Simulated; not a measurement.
# Sr4N2Br2, a composed functional: a self-consistent calculation at fixed positions

Program: an electronic-structure code (development build), plane waves with its own PAW datasets. The cell is strained, with displaced atoms. It was generated, and needn't be a real material.

## Input

Lengths are in Å, energies in eV and positions fractional. Keys for the starting density, mixing and convergence are left out.

```yaml
crystal:
  lattice:
    - [5.97497, 3.401373, -0.054446]
    - [-1.997419, 3.411354, 0.028444]
    - [-0.073839, -2.256064, 7.234513]
  atoms:
    - { symbol: Sr, position: [0.127275, 0.345875, 0.68289] }
    - { symbol: Sr, position: [0.609953, 0.861135, 0.697496] }
    - { symbol: Sr, position: [0.401078, 0.171278, 0.30145] }
    - { symbol: Sr, position: [0.906125, 0.657622, 0.286374] }
    - { symbol: "N", position: [0.240261, 0.759255, 0.510006] }
    - { symbol: "N", position: [0.750151, 0.276042, 0.518667] }
    - { symbol: Br, position: [0.996751, 0.034128, 0.997337] }
    - { symbol: Br, position: [0.498527, 0.527977, 0.0178] }
kpoints:
  mp_grid: { grid: [3, 5, 3], shift: [0.5, 0.5, 0.0] }
magnetization:
  spin_polarized: false
scf:
  occupations: { method: fermi_dirac }
  lower_state_search: "off"
hamiltonian:
  pseudopotentials: { kind: paw }
  xc: { exchange: r2scan, correlation: pbe }
basis:
  ecutwfc: 500
```

## Result

- Free energy: -20585.1342 eV per cell, -2573.1418 eV per atom (its zero depends on the PAW datasets)
- Energy extrapolated to zero smearing: -20585.1341 eV per cell
- Valence electrons: 64
- k-points at the start of the run: 23
- Spin: not polarised

Electrons near each atom are the smooth valence density's integral over a sphere (radii in Å: Sr 1.40, N 1.02, Br 1.40). The spheres may overlap, only waves up to 11 Å⁻¹ are summed, and the values aren't ionic charges.

| Atom | Electrons |
|---|---|
| Sr 1 | 8.12 |
| Sr 2 | 8.09 |
| Sr 3 | 8.08 |
| Sr 4 | 8.07 |
| N 5 | 4.70 |
| N 6 | 4.64 |
| Br 7 | 6.22 |
| Br 8 | 6.23 |

Long-wave Fourier components of the smooth valence density, as the integral over the cell of the density times exp(-iG·r), in electrons:

| h k l | d, Å | Re | Im |
|---|---|---|---|
| 0 0 1 | 7.238 | -8.81 | -0.17 |
| 1 0 0 | 6.773 | -0.13 | -0.77 |
| 1 0 -1 | 5.432 | -0.03 | 1.40 |
| 1 0 1 | 4.570 | 0.00 | 0.83 |
| 0 1 0 | 3.827 | -0.47 | -0.70 |
| 0 1 -1 | 3.799 | 0.06 | -0.68 |
| 0 0 2 | 3.619 | -1.93 | -4.06 |
| 1 0 -2 | 3.447 | 0.40 | -0.31 |
| 1 -1 0 | 3.413 | 0.78 | 0.32 |
| 2 0 0 | 3.386 | 3.66 | -0.87 |
| 1 1 -1 | 3.365 | -0.52 | -1.11 |
| 2 0 -1 | 3.292 | -5.56 | 5.53 |
| 1 -1 1 | 3.264 | -5.56 | 0.75 |
| 1 1 0 | 3.256 | -5.15 | 0.62 |

This state isn't known to be the ground state.
